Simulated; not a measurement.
# SnF2N2H4, r2SCAN: a self-consistent calculation at fixed positions

Program: an electronic-structure code (development build), plane waves with its own PAW datasets. The cell is strained, with displaced atoms. It was generated, and needn't be a real material.

## Input

Lengths are in Å, energies in eV and positions fractional. Keys for the starting density, mixing and convergence are left out.

```yaml
crystal:
  lattice:
    - [-0.014705, 3.178863, -0.079675]
    - [5.213513, -1.613632, 0.116104]
    - [1.260096, 0.112829, -4.986903]
  atoms:
    - { symbol: Sn, position: [0.999393, 0.004224, 0.005489] }
    - { symbol: F, position: [0.88994, 0.763055, 0.751276] }
    - { symbol: F, position: [0.082663, 0.227477, 0.270092] }
    - { symbol: "N", position: [0.635122, 0.206784, 0.772465] }
    - { symbol: "N", position: [0.386721, 0.790569, 0.234828] }
    - { symbol: H, position: [0.628179, 0.216701, 0.567382] }
    - { symbol: H, position: [0.388145, 0.778311, 0.444065] }
    - { symbol: H, position: [0.717875, 0.403964, 0.777982] }
    - { symbol: H, position: [0.316495, 0.606738, 0.222465] }
kpoints:
  mp_grid: { grid: [6, 4, 4], shift: [0.0, 0.0, 0.0] }
magnetization:
  spin_polarized: false
scf:
  occupations: { method: tetrahedron }
  lower_state_search: "off"
hamiltonian:
  pseudopotentials: { kind: paw }
  xc: r2scan
basis:
  ecutwfc: 500
```

## Result

- Free energy: -8495.0458 eV per cell, -943.8940 eV per atom (its zero depends on the PAW datasets)
- Valence electrons: 42
- k-points at the start of the run: 52
- Spin: not polarised

Electrons near each atom are the smooth valence density's integral over a sphere (radii in Å: Sn 1.40, F 0.96, N 1.02, H 0.66). The spheres may overlap, only waves up to 11 Å⁻¹ are summed, and the values aren't ionic charges.

| Atom | Electrons |
|---|---|
| Sn 1 | 12.74 |
| F 2 | 6.75 |
| F 3 | 6.76 |
| N 4 | 5.37 |
| N 5 | 5.41 |
| H 6 | 0.89 |
| H 7 | 0.86 |
| H 8 | 0.92 |
| H 9 | 1.04 |

Long-wave Fourier components of the smooth valence density, as its integral over the cell times exp(-iG·r), in electrons:

| h k l | d, Å | Re | Im |
|---|---|---|---|
| 0 1 0 | 5.065 | 13.9 | -0.16 |
| 0 0 1 | 5.000 | 10.1 | -0.30 |
| 0 1 1 | 4.059 | 6.63 | -0.28 |
| 0 1 -1 | 3.207 | 11.3 | 0.93 |
| 1 -1 0 | 3.049 | 8.13 | 1.22 |
| 1 0 0 | 3.013 | 11.1 | 1.23 |
| 1 0 1 | 2.723 | -4.65 | 0.19 |
| 1 -1 -1 | 2.630 | -5.07 | -0.28 |
| 1 -1 1 | 2.577 | 18.4 | -0.50 |
| 0 2 0 | 2.533 | -8.53 | -1.08 |
| 0 2 1 | 2.505 | 7.77 | -0.56 |
| 0 0 2 | 2.500 | -8.90 | 1.06 |
| 0 1 2 | 2.481 | 7.13 | -0.66 |
| 1 0 -1 | 2.459 | 16.9 | 0.77 |

This state isn't known to be the ground state.
